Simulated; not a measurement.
# Ga4Sb2Te4, PBE: a self-consistent calculation at fixed positions

Program: an electronic-structure code (development build), plane waves with its own PAW datasets. The cell is a known structure type with other elements put in, then strained and with its atoms displaced. It was generated, and needn't be a real material.

## Input

Lengths are in Å, energies in eV and positions fractional. Keys for the starting density, mixing and convergence are left out.

```yaml
crystal:
  lattice:
    - [1.998655, 3.518449, -0.002422]
    - [-2.01152, 3.525877, -0.012855]
    - [0.041857, -0.035384, 16.278265]
  atoms:
    - { symbol: Ga, position: [0.987922, 0.02409, 0.1589] }
    - { symbol: Ga, position: [0.981807, 0.997352, 0.677299] }
    - { symbol: Ga, position: [0.986836, 0.982361, 0.33917] }
    - { symbol: Ga, position: [0.982102, 0.013612, 0.844689] }
    - { symbol: Sb, position: [0.312574, 0.362821, 0.258695] }
    - { symbol: Sb, position: [0.664045, 0.623969, 0.74961] }
    - { symbol: Te, position: [0.342115, 0.326453, 0.581298] }
    - { symbol: Te, position: [0.655267, 0.672873, 0.085869] }
    - { symbol: Te, position: [0.344834, 0.312055, 0.907618] }
    - { symbol: Te, position: [0.636419, 0.679785, 0.409808] }
kpoints:
  mp_grid: { grid: [5, 5, 2], shift: [0.5, 0.0, 0.0] }
magnetization:
  spin_polarized: false
scf:
  occupations: { method: fermi_dirac }
  lower_state_search: "off"
hamiltonian:
  pseudopotentials: { kind: paw }
  xc: pbe
basis:
  ecutwfc: 420
```

## Result

- Free energy: -56017.0895 eV per cell, -5601.7090 eV per atom (its zero depends on the PAW datasets)
- Energy extrapolated to zero smearing: -56016.9959 eV per cell
- Valence electrons: 146
- k-points at the start of the run: 26
- Spin: not polarised

Electrons near each atom are the smooth valence density's integral over a sphere (radii in Å: Ga 1.40, Sb 1.40, Te 1.40). The spheres may overlap, only waves up to 11 Å⁻¹ are summed, and the values aren't ionic charges.

| Atom | Electrons |
|---|---|
| Ga 1 | 12.19 |
| Ga 2 | 12.28 |
| Ga 3 | 12.40 |
| Ga 4 | 12.40 |
| Sb 5 | 13.30 |
| Sb 6 | 13.38 |
| Te 7 | 14.05 |
| Te 8 | 14.20 |
| Te 9 | 14.27 |
| Te 10 | 14.21 |

Long-wave Fourier components of the smooth valence density, as its integral over the cell times exp(-iG·r), in electrons:

| h k l | d, Å | Re | Im |
|---|---|---|---|
| 0 0 1 | 16.278 | 0.47 | 0.30 |
| 0 0 2 | 8.139 | -23.1 | 4.22 |
| 0 0 3 | 5.426 | 0.53 | -2.94 |
| 0 0 4 | 4.069 | -28.9 | -2.38 |
| 1 1 0 | 3.522 | 11.7 | 0.94 |
| 0 1 0 | 3.490 | 7.02 | -1.88 |
| 1 0 0 | 3.479 | 5.51 | 2.25 |
| 1 1 -1 | 3.446 | 1.67 | -4.49 |
| 1 1 1 | 3.439 | -0.54 | -1.06 |
| 0 1 -1 | 3.418 | -3.43 | -1.75 |
| 0 1 1 | 3.408 | 7.47 | -1.30 |
| 1 0 1 | 3.404 | 1.80 | 1.40 |
| 1 0 -1 | 3.401 | 2.70 | 2.03 |
| 0 0 5 | 3.256 | -9.66 | 3.44 |

This state isn't known to be the ground state.
